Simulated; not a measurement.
# Se4Lu4, BLYP: a self-consistent calculation at fixed positions

Program: an electronic-structure code (development build), plane waves with its own PAW datasets. The cell is a known structure type with other elements put in, at an estimated volume, with no exact symmetry. It was generated, and needn't be a real material.

## Input

Lengths are in Å, energies in eV and positions fractional. Keys for the starting density, mixing and convergence are left out.

```yaml
crystal:
  lattice:
    - [-2.82124992, -0.00237164, 2.79187095]
    - [2.82105428, -5.65875194, 2.79641859]
    - [2.90697325, 5.73992963, 2.872853]
  atoms:
    - { symbol: Se, position: [0.011975, 0.244938, 0.75935] }
    - { symbol: Se, position: [0.993055, 0.751684, 0.273095] }
    - { symbol: Se, position: [0.501568, 0.252205, 0.23931] }
    - { symbol: Se, position: [0.494921, 0.762186, 0.772436] }
    - { symbol: Lu, position: [0.981663, 0.998392, 0.002202] }
    - { symbol: Lu, position: [0.996728, 0.501359, 0.511487] }
    - { symbol: Lu, position: [0.497165, 0.994436, 0.492052] }
    - { symbol: Lu, position: [0.517862, 0.513165, 0.002573] }
kpoints:
  mp_grid: { grid: [5, 3, 3], shift: [0.5, 0.0, 0.5] }
magnetization:
  spin_polarized: false
scf:
  occupations: { method: fermi_dirac }
  lower_state_search: "off"
hamiltonian:
  pseudopotentials: { kind: paw }
  xc: blyp
basis:
  ecutwfc: 420
```

## Result

- Free energy: -80955.9039 eV per cell, -10119.4880 eV per atom (its zero depends on the PAW datasets)
- Energy extrapolated to zero smearing: -80955.8370 eV per cell
- Valence electrons: 164
- k-points at the start of the run: 23
- Spin: not polarised

Electrons near each atom are the smooth valence density's integral over a sphere (radii in Å: Se 1.40, Lu 1.40). The spheres may overlap, only waves up to 11 Å⁻¹ are summed, and the values aren't ionic charges.

| Atom | Electrons |
|---|---|
| Se 1 | 15.24 |
| Se 2 | 15.30 |
| Se 3 | 15.25 |
| Se 4 | 15.31 |
| Lu 5 | 22.97 |
| Lu 6 | 22.88 |
| Lu 7 | 22.93 |
| Lu 8 | 22.93 |

Long-wave Fourier components of the smooth valence density, as its integral over the cell times exp(-iG·r), in electrons:

| h k l | d, Å | Re | Im |
|---|---|---|---|
| 0 0 1 | 6.643 | 1.88 | -0.16 |
| 0 1 0 | 6.518 | 1.60 | 3.07 |
| 0 1 -1 | 5.699 | 0.11 | 0.30 |
| 0 1 1 | 4.029 | 0.27 | -1.65 |
| 1 0 0 | 3.969 | -0.06 | 3.87 |
| 0 1 -2 | 3.463 | 5.89 | -1.62 |
| 1 0 -1 | 3.421 | -5.36 | 1.48 |
| 0 2 -1 | 3.410 | -1.13 | -3.46 |
| 1 -1 0 | 3.402 | 0.60 | 1.06 |
| 1 0 1 | 3.393 | -1.52 | 6.47 |
| 1 1 0 | 3.378 | -1.60 | -2.45 |
| 0 0 2 | 3.321 | 26.9 | 4.54 |
| 0 2 0 | 3.259 | 25.7 | -0.06 |
| 1 1 -1 | 3.258 | 25.6 | -1.43 |

This state isn't known to be the ground state.
